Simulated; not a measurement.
# Zr2Cr4, a composed functional: a self-consistent calculation at fixed positions

Program: an electronic-structure code (development build), plane waves with its own PAW datasets. The cell is strained, with displaced atoms. It was generated, and needn't be a real material.

## Input

Lengths are in Å, energies in eV and positions fractional. Keys for the starting density, mixing and convergence are left out.

```yaml
crystal:
  lattice:
    - [0.027634, 3.675536, 3.678077]
    - [3.59549, 0.065624, 3.640087]
    - [3.62606, 3.668116, 0.035054]
  atoms:
    - { symbol: Zr, position: [0.027344, 0.004593, 0.011304] }
    - { symbol: Zr, position: [0.2711, 0.193048, 0.288891] }
    - { symbol: Cr, position: [0.643846, 0.672405, 0.541973] }
    - { symbol: Cr, position: [0.141329, 0.614425, 0.662419] }
    - { symbol: Cr, position: [0.637497, 0.532535, 0.142555] }
    - { symbol: Cr, position: [0.628234, 0.143233, 0.642854] }
kpoints:
  mp_grid: { grid: [4, 4, 4], shift: [0.0, 0.0, 0.5] }
magnetization:
  spin_polarized: false
scf:
  occupations: { method: fermi_dirac }
  lower_state_search: "off"
hamiltonian:
  pseudopotentials: { kind: paw }
  xc: { exchange: { pbe: 0.23, rpw86: 0.77 }, correlation: lyp }
basis:
  ecutwfc: 420
```

## Result

- Free energy: -22007.6860 eV per cell, -3667.9477 eV per atom (its zero depends on the PAW datasets)
- Energy extrapolated to zero smearing: -22007.5482 eV per cell
- Valence electrons: 80
- k-points at the start of the run: 32
- Spin: not polarised

Electrons near each atom are the smooth valence density's integral over a sphere (radii in Å: Zr 1.40, Cr 1.40). The spheres may overlap, only waves up to 11 Å⁻¹ are summed, and the values aren't ionic charges.

| Atom | Electrons |
|---|---|
| Zr 1 | 10.22 |
| Zr 2 | 10.26 |
| Cr 3 | 13.66 |
| Cr 4 | 13.61 |
| Cr 5 | 13.69 |
| Cr 6 | 13.68 |

Long-wave Fourier components of the smooth valence density, as the integral over the cell of the density times exp(-iG·r), in electrons:

| h k l | d, Å | Re | Im |
|---|---|---|---|
| 1 1 1 | 4.236 | -8.73 | -7.03 |
| 1 0 0 | 4.193 | -8.05 | 7.33 |
| 0 0 1 | 4.182 | -10.6 | 4.06 |
| 0 1 0 | 4.135 | -6.80 | 2.97 |
| 1 1 0 | 3.641 | 2.68 | -1.00 |
| 1 0 1 | 3.638 | 8.60 | 1.08 |
| 0 1 1 | 3.597 | -1.85 | -2.55 |
| 2 1 1 | 2.600 | 9.23 | 0.68 |
| 1 1 2 | 2.579 | 9.61 | -17.2 |
| 1 0 -1 | 2.560 | 8.00 | -5.54 |
| 1 2 1 | 2.557 | 6.00 | 9.95 |
| 0 1 -1 | 2.548 | 7.61 | -5.98 |
| 1 -1 0 | 2.537 | 7.17 | -5.92 |
| 2 1 2 | 2.213 | 13.4 | -12.0 |

This state isn't known to be the ground state. Spin polarisation was switched off, and a magnetic state may lie much lower.
